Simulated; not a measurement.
# Pt6Y2, r2SCAN: a self-consistent calculation at fixed positions

Program: an electronic-structure code (development build), plane waves with its own PAW datasets. The cell is a slab in vacuum. It was generated, and needn't be a real material.

## Input

Lengths are in Å, energies in eV and positions fractional. Keys for the starting density, mixing and convergence are left out.

```yaml
crystal:
  lattice:
    - [4.186698, 0.0, 0.0]
    - [0.035737, 4.153786, 0.0]
    - [0.0, 0.0, 23.38353817]
  atoms:
    - { symbol: Pt, position: [0.489677, 0.005395, 0.36350359] }
    - { symbol: Pt, position: [0.520632, 0.028061, 0.53773748] }
    - { symbol: Pt, position: [0.534472, 0.524222, 0.44860574] }
    - { symbol: Pt, position: [0.54234, 0.52432, 0.63649641] }
    - { symbol: Pt, position: [0.987414, 0.509729, 0.3642905] }
    - { symbol: Pt, position: [0.039936, 0.568912, 0.54169816] }
    - { symbol: "Y", position: [0.048734, 0.018608, 0.44933173] }
    - { symbol: "Y", position: [0.059343, 0.011963, 0.62533382] }
kpoints:
  mp_grid: { grid: [4, 4, 1], shift: [0.5, 0.5, 0.0] }
magnetization:
  spin_polarized: false
scf:
  occupations: { method: fermi_dirac }
  lower_state_search: "off"
hamiltonian:
  pseudopotentials: { kind: paw }
  xc: r2scan
efield:
  axis: 3
  dipole_correction: true
basis:
  ecutwfc: 500
```

## Result

- Free energy: -82943.5833 eV per cell, -10367.9479 eV per atom (its zero depends on the PAW datasets)
- Energy extrapolated to zero smearing: -82943.4946 eV per cell
- Valence electrons: 130
- k-points at the start of the run: 8
- Spin: not polarised

Electrons near each atom are the smooth valence density's integral over a sphere (radii in Å: Pt 1.40, Y 1.40). The spheres may overlap, only waves up to 11 Å⁻¹ are summed, and the values aren't ionic charges.

| Atom | Electrons |
|---|---|
| Pt 1 | 16.83 |
| Pt 2 | 16.97 |
| Pt 3 | 16.96 |
| Pt 4 | 16.91 |
| Pt 5 | 16.83 |
| Pt 6 | 16.99 |
| Y 7 | 9.04 |
| Y 8 | 8.90 |

Long-wave Fourier components of the smooth valence density, as its integral over the cell times exp(-iG·r), in electrons:

| h k l | d, Å | Re | Im |
|---|---|---|---|
| 0 0 1 | 23.384 | -104 | -6.02 |
| 0 0 2 | 11.692 | 45.3 | 6.86 |
| 0 0 3 | 7.795 | 9.34 | -1.32 |
| 0 0 4 | 5.846 | -30.0 | -7.04 |
| 0 0 5 | 4.677 | 15.4 | 12.8 |
| 1 0 0 | 4.186 | -13.7 | 0.38 |
| 0 1 0 | 4.154 | -12.0 | 6.58 |
| 1 0 1 | 4.121 | 10.5 | -2.90 |
| 1 0 -1 | 4.121 | 10.7 | 3.23 |
| 0 1 1 | 4.090 | 7.48 | -9.05 |
| 0 1 -1 | 4.090 | 10.4 | -2.22 |
| 1 0 2 | 3.942 | -4.18 | 0.87 |
| 1 0 -2 | 3.942 | -3.12 | -3.44 |
| 0 1 2 | 3.914 | 0.18 | 5.96 |

This state isn't known to be the ground state.
